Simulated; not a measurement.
# GaAl2Pt3, revPBE: a self-consistent calculation at fixed positions

Program: an electronic-structure code (development build), plane waves with its own PAW datasets. The cell is a crystal's, with a point defect. It was generated, and needn't be a real material.

## Input

Lengths are in Å, energies in eV and positions fractional. Keys for the starting density, mixing and convergence are left out.

```yaml
crystal:
  lattice:
    - [5.452176, 0.013051, 0.101192]
    - [-2.714785, 4.61445, -0.112599]
    - [0.069581, -0.04923, 3.950296]
  atoms:
    - { symbol: Ga, position: [0.037443, 0.993065, 0.983962] }
    - { symbol: Al, position: [0.511674, 0.057633, 0.490236] }
    - { symbol: Pt, position: [0.475576, 0.482866, 0.550269] }
    - { symbol: Pt, position: [0.961346, 0.498197, 0.487922] }
    - { symbol: Pt, position: [0.646103, 0.268706, 0.972227] }
    - { symbol: Al, position: [0.324851, 0.649607, 0.010378] }
kpoints:
  mp_grid: { grid: [4, 4, 5], shift: [0.5, 0.5, 0.0] }
magnetization:
  spin_polarized: false
scf:
  occupations: { method: fermi_dirac }
  lower_state_search: "off"
hamiltonian:
  pseudopotentials: { kind: paw }
  xc: revpbe
basis:
  ecutwfc: 420
```

## Result

- Free energy: -42464.8312 eV per cell, -7077.4719 eV per atom (its zero depends on the PAW datasets)
- Energy extrapolated to zero smearing: -42464.7905 eV per cell
- Valence electrons: 73
- k-points at the start of the run: 40
- Spin: not polarised

Electrons near each atom are the smooth valence density's integral over a sphere (radii in Å: Ga 1.40, Al 1.40, Pt 1.40). The spheres may overlap, only waves up to 11 Å⁻¹ are summed, and the values aren't ionic charges.

| Atom | Electrons |
|---|---|
| Ga 1 | 11.67 |
| Al 2 | 3.31 |
| Pt 3 | 17.34 |
| Pt 4 | 17.35 |
| Pt 5 | 17.61 |
| Al 6 | 2.48 |

Long-wave Fourier components of the smooth valence density, as its integral over the cell times exp(-iG·r), in electrons:

| h k l | d, Å | Re | Im |
|---|---|---|---|
| 1 0 0 | 4.705 | -0.69 | 8.99 |
| 1 -1 0 | 4.683 | -1.69 | -14.8 |
| 0 1 0 | 4.620 | -19.0 | -14.9 |
| 0 0 1 | 3.947 | -2.61 | 6.36 |
| 1 -1 1 | 3.086 | 2.64 | -3.58 |
| 1 0 1 | 3.051 | 1.53 | 0.46 |
| 0 1 -1 | 3.040 | 26.1 | -6.58 |
| 1 0 -1 | 2.998 | 2.75 | 9.30 |
| 0 1 1 | 2.963 | 30.1 | -10.2 |
| 1 -1 -1 | 2.954 | 0.22 | -11.0 |
| 2 -1 0 | 2.725 | -0.62 | -12.0 |
| 1 1 0 | 2.688 | 16.6 | 3.76 |
| 1 -2 0 | 2.675 | 15.2 | -6.47 |
| 2 0 0 | 2.353 | 20.1 | -5.09 |

This state isn't known to be the ground state.
